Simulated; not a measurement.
# AuNa, PBE: a self-consistent calculation at fixed positions

Program: an electronic-structure code (development build), plane waves with its own PAW datasets. The cell is a known structure type with other elements put in, then strained and with its atoms displaced. It was generated, and needn't be a real material.

## Input

Lengths are in Å, energies in eV and positions fractional. Keys for the starting density, mixing and convergence are left out.

```yaml
crystal:
  lattice:
    - [0.118525, 2.861493, 2.800866]
    - [2.969723, 0.105811, 2.81358]
    - [2.976031, 2.880515, 0.099503]
  atoms:
    - { symbol: Au, position: [0.989328, 0.985708, 0.963147] }
    - { symbol: Na, position: [0.196425, 0.204866, 0.267862] }
kpoints:
  mp_grid: { grid: [6, 6, 6], shift: [0.5, 0.5, 0.0] }
magnetization:
  spin_polarized: false
scf:
  occupations: { method: gaussian, width: 0.0945 }
  lower_state_search: "off"
hamiltonian:
  pseudopotentials: { kind: paw }
  xc: pbe
basis:
  ecutwfc: 420
```

## Result

- Free energy: -14634.4167 eV per cell, -7317.2084 eV per atom (its zero depends on the PAW datasets)
- Energy extrapolated to zero smearing: -14634.4167 eV per cell
- Valence electrons: 28
- k-points at the start of the run: 108
- Spin: not polarised

Electrons near each atom are the smooth valence density's integral over a sphere (radii in Å: Au 1.40, Na 1.40). The spheres may overlap, only waves up to 11 Å⁻¹ are summed, and the values aren't ionic charges.

| Atom | Electrons |
|---|---|
| Au 1 | 17.94 |
| Na 2 | 8.94 |

Long-wave Fourier components of the smooth valence density, as its integral over the cell times exp(-iG·r), in electrons:

| h k l | d, Å | Re | Im |
|---|---|---|---|
| 1 1 1 | 3.389 | 8.68 | 11.0 |
| 0 0 1 | 3.232 | 11.5 | -3.90 |
| 0 1 0 | 3.225 | 14.4 | -5.42 |
| 1 0 0 | 3.209 | 14.7 | -5.59 |
| 0 1 1 | 2.910 | 4.41 | 2.51 |
| 1 0 1 | 2.815 | 4.30 | 1.83 |
| 1 1 0 | 2.755 | 5.51 | -2.02 |
| 1 1 2 | 2.068 | 11.1 | 6.46 |
| 1 2 1 | 2.040 | 10.3 | 7.22 |
| 2 1 1 | 1.999 | 9.89 | 7.10 |
| 1 -1 0 | 1.982 | 12.3 | 0.12 |
| 1 0 -1 | 1.963 | 11.5 | 1.14 |
| 0 1 -1 | 1.940 | 11.4 | 1.05 |
| 1 2 2 | 1.787 | 7.36 | -0.03 |

This state isn't known to be the ground state.
